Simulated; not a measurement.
# Zr3Ag3Re3, PBE: a self-consistent calculation at fixed positions

Program: an electronic-structure code (development build), plane waves with its own PAW datasets. The cell is a known structure type with other elements put in, then strained and with its atoms displaced. It was generated, and needn't be a real material.

## Input

Lengths are in Å, energies in eV and positions fractional. Keys for the starting density, mixing and convergence are left out.

```yaml
crystal:
  lattice:
    - [3.643761, 6.276079, 0.059468]
    - [-3.674974, 6.2941, 0.059259]
    - [0.000113, 0.037025, 3.909586]
  atoms:
    - { symbol: Zr, position: [0.59939, 0.41564, 0.539995] }
    - { symbol: Zr, position: [0.43147, 0.996931, 0.507057] }
    - { symbol: Zr, position: [0.997624, 0.608273, 0.477119] }
    - { symbol: Ag, position: [0.347276, 0.325335, 0.994591] }
    - { symbol: Ag, position: [0.658496, 0.684033, 0.002457] }
    - { symbol: Ag, position: [0.013539, 0.992005, 0.472305] }
    - { symbol: Re, position: [0.260792, 0.745377, 0.999879] }
    - { symbol: Re, position: [0.72678, 0.012941, 0.002228] }
    - { symbol: Re, position: [0.978954, 0.255294, 0.020573] }
kpoints:
  mp_grid: { grid: [3, 3, 5], shift: [0.0, 0.0, 0.5] }
magnetization:
  spin_polarized: false
scf:
  occupations: { method: fermi_dirac }
  lower_state_search: "off"
hamiltonian:
  pseudopotentials: { kind: paw }
  xc: pbe
basis:
  ecutwfc: 420
```

## Result

- Free energy: -67922.1279 eV per cell, -7546.9031 eV per atom (its zero depends on the PAW datasets)
- Energy extrapolated to zero smearing: -67921.9563 eV per cell
- Valence electrons: 138
- k-points at the start of the run: 23
- Spin: not polarised

Electrons near each atom are the smooth valence density's integral over a sphere (radii in Å: Zr 1.40, Ag 1.40, Re 1.40). The spheres may overlap, only waves up to 11 Å⁻¹ are summed, and the values aren't ionic charges.

| Atom | Electrons |
|---|---|
| Zr 1 | 9.87 |
| Zr 2 | 9.91 |
| Zr 3 | 9.80 |
| Ag 4 | 18.36 |
| Ag 5 | 18.43 |
| Ag 6 | 18.51 |
| Re 7 | 13.38 |
| Re 8 | 13.45 |
| Re 9 | 13.33 |

Long-wave Fourier components of the smooth valence density, as its integral over the cell times exp(-iG·r), in electrons:

| h k l | d, Å | Re | Im |
|---|---|---|---|
| 0 1 0 | 6.338 | 8.14 | 1.67 |
| 1 0 0 | 6.311 | 0.80 | 2.33 |
| 1 1 0 | 6.284 | 6.20 | 0.65 |
| 0 0 1 | 3.909 | 23.5 | -2.60 |
| 1 -1 0 | 3.659 | 19.3 | 4.64 |
| 1 2 0 | 3.644 | 21.5 | 3.84 |
| 2 1 0 | 3.628 | 27.5 | -10.4 |
| 1 1 1 | 3.348 | -13.8 | -0.07 |
| 0 1 1 | 3.341 | -11.5 | -4.93 |
| 1 0 1 | 3.338 | -17.0 | -4.77 |
| 0 1 -1 | 3.313 | -13.4 | 0.95 |
| 1 0 -1 | 3.309 | -16.5 | 7.60 |
| 1 1 -1 | 3.292 | -12.1 | 0.73 |
| 0 2 0 | 3.169 | -1.63 | 0.56 |

This state isn't known to be the ground state.
